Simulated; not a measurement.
# CdMgC2O6, a composed functional: a self-consistent calculation at fixed positions

Program: an electronic-structure code (development build), plane waves with its own PAW datasets. The cell matches entry 9000106 of the Crystallography Open Database, at 1.024 times its volume per atom.

## Input

Lengths are in Å, energies in eV and positions fractional. Keys for the starting density, mixing and convergence are left out.

```yaml
crystal:
  lattice:
    - [2.407718, 4.170286, 0.0]
    - [-2.407718, 4.170286, 0.0]
    - [0.0, -2.780191, 5.255619]
  atoms:
    - { symbol: Cd, position: [0.0, 0.0, 0.0] }
    - { symbol: Mg, position: [0.5, 0.5, 0.5] }
    - { symbol: C, position: [0.2435, 0.2435, 0.7305] }
    - { symbol: C, position: [0.7565, 0.7565, 0.2695] }
    - { symbol: O, position: [0.7618, 0.7662, 0.8367] }
    - { symbol: O, position: [0.3087, 0.7618, 0.8367] }
    - { symbol: O, position: [0.7662, 0.3087, 0.8367] }
    - { symbol: O, position: [0.2382, 0.2338, 0.1633] }
    - { symbol: O, position: [0.6913, 0.2382, 0.1633] }
    - { symbol: O, position: [0.2338, 0.6913, 0.1633] }
kpoints:
  mp_grid: { grid: [5, 5, 4], shift: [0.5, 0.5, 0.0] }
magnetization:
  spin_polarized: false
scf:
  occupations: { method: fermi_dirac }
  lower_state_search: "off"
hamiltonian:
  pseudopotentials: { kind: paw }
  xc: { exchange: { pbe: 0.66, rpbe: 0.34 }, correlation: pbe }
basis:
  ecutwfc: 420
```

## Result

- Free energy: -14056.2448 eV per cell, -1405.6245 eV per atom (its zero depends on the PAW datasets)
- Energy extrapolated to zero smearing: -14056.1627 eV per cell
- Valence electrons: 74
- k-points at the start of the run: 51
- Spin: not polarised

Electrons near each atom are the smooth valence density's integral over a sphere (radii in Å: Cd 1.40, Mg 1.40, C 1.06, O 0.95). The spheres may overlap, only waves up to 11 Å⁻¹ are summed, and the values aren't ionic charges.

| Atom | Electrons |
|---|---|
| Cd 1 | 22.54 |
| Mg 2 | 9.12 |
| C 3 | 2.80 |
| C 4 | 2.80 |
| O 5 | 5.66 |
| O 6 | 5.66 |
| O 7 | 5.66 |
| O 8 | 5.66 |
| O 9 | 5.66 |
| O 10 | 5.66 |

Long-wave Fourier components of the smooth valence density, as its integral over the cell times exp(-iG·r), in electrons:

| h k l | d, Å | Re | Im |
|---|---|---|---|
| 0 0 1 | 5.256 | 24.7 | 0.00 |
| 0 1 0 | 4.032 | 5.94 | 0.00 |
| 1 0 0 | 4.032 | 5.94 | 0.00 |
| 1 1 -1 | 4.032 | 5.94 | 0.00 |
| 1 1 0 | 3.686 | 25.4 | 0.00 |
| 0 1 -1 | 3.686 | 25.4 | 0.00 |
| 1 0 -1 | 3.686 | 25.4 | 0.00 |
| 0 1 1 | 2.865 | 14.8 | 0.00 |
| 1 0 1 | 2.865 | 14.8 | 0.00 |
| 1 1 -2 | 2.865 | 14.8 | 0.00 |
| 0 0 2 | 2.628 | 4.08 | 0.00 |
| 1 1 1 | 2.515 | 13.5 | 0.00 |
| 0 1 -2 | 2.515 | 13.5 | 0.00 |
| 1 0 -2 | 2.515 | 13.5 | 0.00 |

This state isn't known to be the ground state.
